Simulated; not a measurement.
# HgO2K2, PBE: a self-consistent calculation at fixed positions

Program: an electronic-structure code (development build), plane waves with its own PAW datasets. The cell matches entry 1540108 of the Crystallography Open Database, at 0.983 times its volume per atom.

## Input

Lengths are in Å, energies in eV and positions fractional. Keys for the starting density, mixing and convergence are left out.

```yaml
crystal:
  lattice:
    - [0.0, 3.897235, 0.0]
    - [3.897235, 0.0, 0.0]
    - [1.948618, 1.948618, -6.946424]
  atoms:
    - { symbol: Hg, position: [0.0, 0.0, 0.0] }
    - { symbol: O, position: [0.1399, 0.1399, 0.7202] }
    - { symbol: O, position: [0.8601, 0.8601, 0.2798] }
    - { symbol: K, position: [0.3302, 0.3302, 0.3396] }
    - { symbol: K, position: [0.6698, 0.6698, 0.6604] }
kpoints:
  mp_grid: { grid: [5, 5, 3], shift: [0.5, 0.5, 0.5] }
magnetization:
  spin_polarized: false
scf:
  occupations: { method: fermi_dirac }
  lower_state_search: "off"
hamiltonian:
  pseudopotentials: { kind: paw }
  xc: pbe
basis:
  ecutwfc: 420
```

## Result

- Free energy: -18024.3195 eV per cell, -3604.8639 eV per atom (its zero depends on the PAW datasets)
- Energy extrapolated to zero smearing: -18024.3195 eV per cell
- Valence electrons: 50
- k-points at the start of the run: 24
- Spin: not polarised

Electrons near each atom are the smooth valence density's integral over a sphere (radii in Å: Hg 1.40, O 0.95, K 1.40). The spheres may overlap, only waves up to 11 Å⁻¹ are summed, and the values aren't ionic charges.

| Atom | Electrons |
|---|---|
| Hg 1 | 18.95 |
| O 2 | 5.61 |
| O 3 | 5.61 |
| K 4 | 7.89 |
| K 5 | 7.89 |

Long-wave Fourier components of the smooth valence density, as its integral over the cell times exp(-iG·r), in electrons:

| h k l | d, Å | Re | Im |
|---|---|---|---|
| 0 0 1 | 6.946 | 7.48 | 0.00 |
| 0 1 1 | 3.752 | 15.3 | 0.00 |
| 1 0 1 | 3.752 | 15.3 | 0.00 |
| 0 1 0 | 3.752 | 15.3 | 0.00 |
| 1 0 0 | 3.752 | 15.3 | 0.00 |
| 0 0 2 | 3.473 | -0.49 | 0.00 |
| 0 1 2 | 2.982 | 14.5 | 0.00 |
| 0 1 -1 | 2.982 | 14.5 | 0.00 |
| 1 0 2 | 2.982 | 14.5 | 0.00 |
| 1 0 -1 | 2.982 | 14.5 | 0.00 |
| 1 -1 0 | 2.756 | 29.3 | 0.00 |
| 1 1 1 | 2.756 | 29.3 | 0.00 |
| 1 -1 1 | 2.562 | 4.57 | 0.00 |
| 1 -1 -1 | 2.562 | 4.57 | 0.00 |

This state isn't known to be the ground state.
